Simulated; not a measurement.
# Cr2Sb2, PBE: a self-consistent calculation at fixed positions

Program: an electronic-structure code (development build), plane waves with its own PAW datasets. The cell is strained, with displaced atoms. It was generated, and needn't be a real material.

## Input

Lengths are in Å, energies in eV and positions fractional. Keys for the starting density, mixing and convergence are left out.

```yaml
crystal:
  lattice:
    - [2.053115, 3.542418, 0.002321]
    - [-2.035812, 3.532429, 0.000134]
    - [0.002896, 0.001877, 5.399032]
  atoms:
    - { symbol: Cr, position: [0.005496, 0.015866, 0.004944] }
    - { symbol: Cr, position: [0.002763, 0.006609, 0.491967] }
    - { symbol: Sb, position: [0.325492, 0.34771, 0.247652] }
    - { symbol: Sb, position: [0.662305, 0.67466, 0.767034] }
kpoints:
  mp_grid: { grid: [5, 5, 4], shift: [0.0, 0.5, 0.5] }
magnetization:
  spin_polarized: false
scf:
  occupations: { method: cold, width: 0.0294 }
  lower_state_search: "off"
hamiltonian:
  pseudopotentials: { kind: paw }
  xc: pbe
basis:
  ecutwfc: 420
```

## Result

- Free energy: -19722.9219 eV per cell, -4930.7305 eV per atom (its zero depends on the PAW datasets)
- Energy extrapolated to zero smearing: -19722.9221 eV per cell
- Valence electrons: 58
- k-points at the start of the run: 50
- Spin: not polarised

Electrons near each atom are the smooth valence density's integral over a sphere (radii in Å: Cr 1.40, Sb 1.40). The spheres may overlap, only waves up to 11 Å⁻¹ are summed, and the values aren't ionic charges.

| Atom | Electrons |
|---|---|
| Cr 1 | 13.50 |
| Cr 2 | 13.37 |
| Sb 3 | 13.27 |
| Sb 4 | 13.23 |

Long-wave Fourier components of the smooth valence density, as the integral over the cell of the density times exp(-iG·r), in electrons:

| h k l | d, Å | Re | Im |
|---|---|---|---|
| 0 0 1 | 5.399 | 1.53 | -1.07 |
| 1 0 0 | 3.548 | 10.9 | -0.93 |
| 1 1 0 | 3.537 | 10.8 | -1.69 |
| 0 1 0 | 3.533 | 10.3 | -0.73 |
| 1 0 1 | 2.967 | -15.8 | -0.81 |
| 1 0 -1 | 2.963 | 14.7 | 1.86 |
| 1 1 1 | 2.960 | 14.5 | -2.63 |
| 1 1 -1 | 2.958 | -15.7 | -0.17 |
| 0 1 -1 | 2.957 | 14.4 | -0.12 |
| 0 1 1 | 2.955 | -15.4 | 0.48 |
| 0 0 2 | 2.700 | 1.18 | 1.84 |
| 1 0 2 | 2.150 | 18.9 | -0.36 |
| 1 0 -2 | 2.147 | 21.6 | 0.33 |
| 1 1 2 | 2.147 | 21.5 | -2.01 |

This state isn't known to be the ground state. Spin polarisation was switched off, and a magnetic state may lie much lower.
